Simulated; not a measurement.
# Zn5Ge3La2, revPBE: a self-consistent calculation at fixed positions

Program: an electronic-structure code (development build), plane waves with its own PAW datasets. The cell is a crystal's, with a point defect. It was generated, and needn't be a real material.

## Input

Lengths are in Å, energies in eV and positions fractional. Keys for the starting density, mixing and convergence are left out.

```yaml
crystal:
  lattice:
    - [7.83274, 0.069199, 0.010164]
    - [-3.856442, 6.652907, -0.074996]
    - [0.005471, -0.043457, 4.143045]
  atoms:
    - { symbol: Zn, position: [0.19295, 0.008038, 0.001151] }
    - { symbol: Zn, position: [0.813049, 0.815947, 0.006272] }
    - { symbol: Zn, position: [0.98791, 0.176194, 0.009978] }
    - { symbol: Ge, position: [0.381936, 0.001128, 0.488983] }
    - { symbol: Ge, position: [0.620396, 0.622379, 0.504537] }
    - { symbol: Ge, position: [0.994354, 0.373596, 0.493695] }
    - { symbol: La, position: [0.330569, 0.662334, 0.014292] }
    - { symbol: La, position: [0.659981, 0.336684, 0.995107] }
    - { symbol: Zn, position: [0.71479, 0.003586, 0.503053] }
    - { symbol: Zn, position: [0.288884, 0.283603, 0.489885] }
kpoints:
  mp_grid: { grid: [3, 3, 4], shift: [0.5, 0.5, 0.0] }
magnetization:
  spin_polarized: false
scf:
  occupations: { method: fermi_dirac }
  lower_state_search: "off"
hamiltonian:
  pseudopotentials: { kind: paw }
  xc: revpbe
basis:
  ecutwfc: 420
```

## Result

- Free energy: -42029.4077 eV per cell, -4202.9408 eV per atom (its zero depends on the PAW datasets)
- Energy extrapolated to zero smearing: -42029.3352 eV per cell
- Valence electrons: 124
- k-points at the start of the run: 19
- Spin: not polarised

Electrons near each atom are the smooth valence density's integral over a sphere (radii in Å: Zn 1.40, Ge 1.40, La 1.40). The spheres may overlap, only waves up to 11 Å⁻¹ are summed, and the values aren't ionic charges.

| Atom | Electrons |
|---|---|
| Zn 1 | 11.37 |
| Zn 2 | 11.38 |
| Zn 3 | 11.47 |
| Ge 4 | 13.10 |
| Ge 5 | 13.10 |
| Ge 6 | 13.05 |
| La 7 | 8.19 |
| La 8 | 8.23 |
| Zn 9 | 11.27 |
| Zn 10 | 11.24 |

Long-wave Fourier components of the smooth valence density, as its integral over the cell times exp(-iG·r), in electrons:

| h k l | d, Å | Re | Im |
|---|---|---|---|
| 1 0 0 | 6.811 | -0.86 | 1.08 |
| 1 -1 0 | 6.706 | 13.9 | 10.6 |
| 0 1 0 | 6.686 | 14.7 | -11.7 |
| 0 0 1 | 4.142 | -12.0 | -2.78 |
| 2 -1 0 | 3.916 | -15.5 | 24.4 |
| 1 1 0 | 3.904 | -12.8 | -23.0 |
| 1 -2 0 | 3.844 | -6.59 | -17.6 |
| 0 1 -1 | 3.555 | 9.68 | 9.69 |
| 1 0 -1 | 3.552 | 21.4 | 0.44 |
| 1 -1 1 | 3.545 | 10.1 | -8.54 |
| 1 0 1 | 3.526 | 18.1 | -0.73 |
| 1 -1 -1 | 3.504 | 8.89 | -8.64 |
| 0 1 1 | 3.489 | 8.22 | 8.26 |
| 2 0 0 | 3.405 | -13.0 | 2.66 |

This state isn't known to be the ground state.
